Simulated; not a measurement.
# K2H8Al2, r2SCAN: a self-consistent calculation at fixed positions

Program: an electronic-structure code (development build), plane waves with its own PAW datasets. The cell is a slab in vacuum. It was generated, and needn't be a real material.

## Input

Lengths are in Å, energies in eV and positions fractional. Keys for the starting density, mixing and convergence are left out.

```yaml
crystal:
  lattice:
    - [7.420068, 0.0, 0.0]
    - [2.113774, -5.232903, 0.0]
    - [0.0, 0.0, 21.10910355]
  atoms:
    - { symbol: K, position: [0.860043, 0.072738, 0.47727295] }
    - { symbol: K, position: [0.447276, 0.823845, 0.5352532] }
    - { symbol: H, position: [0.210956, 0.609993, 0.59442196] }
    - { symbol: H, position: [0.527803, 0.188623, 0.45929018] }
    - { symbol: H, position: [0.114134, 0.18534, 0.53436684] }
    - { symbol: H, position: [0.644959, 0.315082, 0.58193657] }
    - { symbol: H, position: [0.160989, 0.13087, 0.40266987] }
    - { symbol: H, position: [0.811356, 0.725779, 0.55200089] }
    - { symbol: H, position: [0.197246, 0.672394, 0.45191657] }
    - { symbol: H, position: [0.613586, 0.552345, 0.42898377] }
    - { symbol: Al, position: [0.025249, 0.481101, 0.59733013] }
    - { symbol: Al, position: [0.295999, 0.35876, 0.40772148] }
kpoints:
  mp_grid: { grid: [3, 4, 1], shift: [0.0, 0.0, 0.0] }
magnetization:
  spin_polarized: false
scf:
  occupations: { method: fermi_dirac }
  lower_state_search: "off"
hamiltonian:
  pseudopotentials: { kind: paw }
  xc: r2scan
efield:
  axis: 3
  dipole_correction: true
basis:
  ecutwfc: 500
```

## Result

- Free energy: -4286.7286 eV per cell, -357.2274 eV per atom (its zero depends on the PAW datasets)
- Energy extrapolated to zero smearing: -4286.6665 eV per cell
- Valence electrons: 32
- k-points at the start of the run: 7
- Spin: not polarised

Electrons near each atom are the smooth valence density's integral over a sphere (radii in Å: K 1.40, H 0.66, Al 1.40). The spheres may overlap, only waves up to 11 Å⁻¹ are summed, and the values aren't ionic charges.

| Atom | Electrons |
|---|---|
| K 1 | 7.84 |
| K 2 | 7.82 |
| H 3 | 0.61 |
| H 4 | 0.60 |
| H 5 | 0.60 |
| H 6 | 0.52 |
| H 7 | 0.57 |
| H 8 | 0.61 |
| H 9 | 0.60 |
| H 10 | 0.54 |
| Al 11 | 1.67 |
| Al 12 | 1.63 |

Long-wave Fourier components of the smooth valence density, as its integral over the cell times exp(-iG·r), in electrons:

| h k l | d, Å | Re | Im |
|---|---|---|---|
| 0 0 1 | 21.109 | -29.5 | 0.80 |
| 0 0 2 | 10.555 | 23.0 | -1.35 |
| 0 0 3 | 7.036 | -14.9 | 1.54 |
| 1 0 0 | 6.880 | -1.28 | 0.61 |
| 1 0 1 | 6.541 | 1.50 | -1.69 |
| 1 0 -1 | 6.541 | 1.27 | -0.47 |
| 1 0 2 | 5.764 | -2.10 | 3.77 |
| 1 0 -2 | 5.764 | -0.98 | 0.64 |
| 0 0 4 | 5.277 | 7.80 | -1.43 |
| 0 1 0 | 5.233 | 5.64 | 1.14 |
| 1 1 0 | 5.210 | 4.08 | -2.62 |
| 0 1 1 | 5.079 | -8.52 | -2.35 |
| 0 1 -1 | 5.079 | -3.57 | -0.27 |
| 1 1 1 | 5.058 | -2.81 | 1.35 |

This state isn't known to be the ground state.
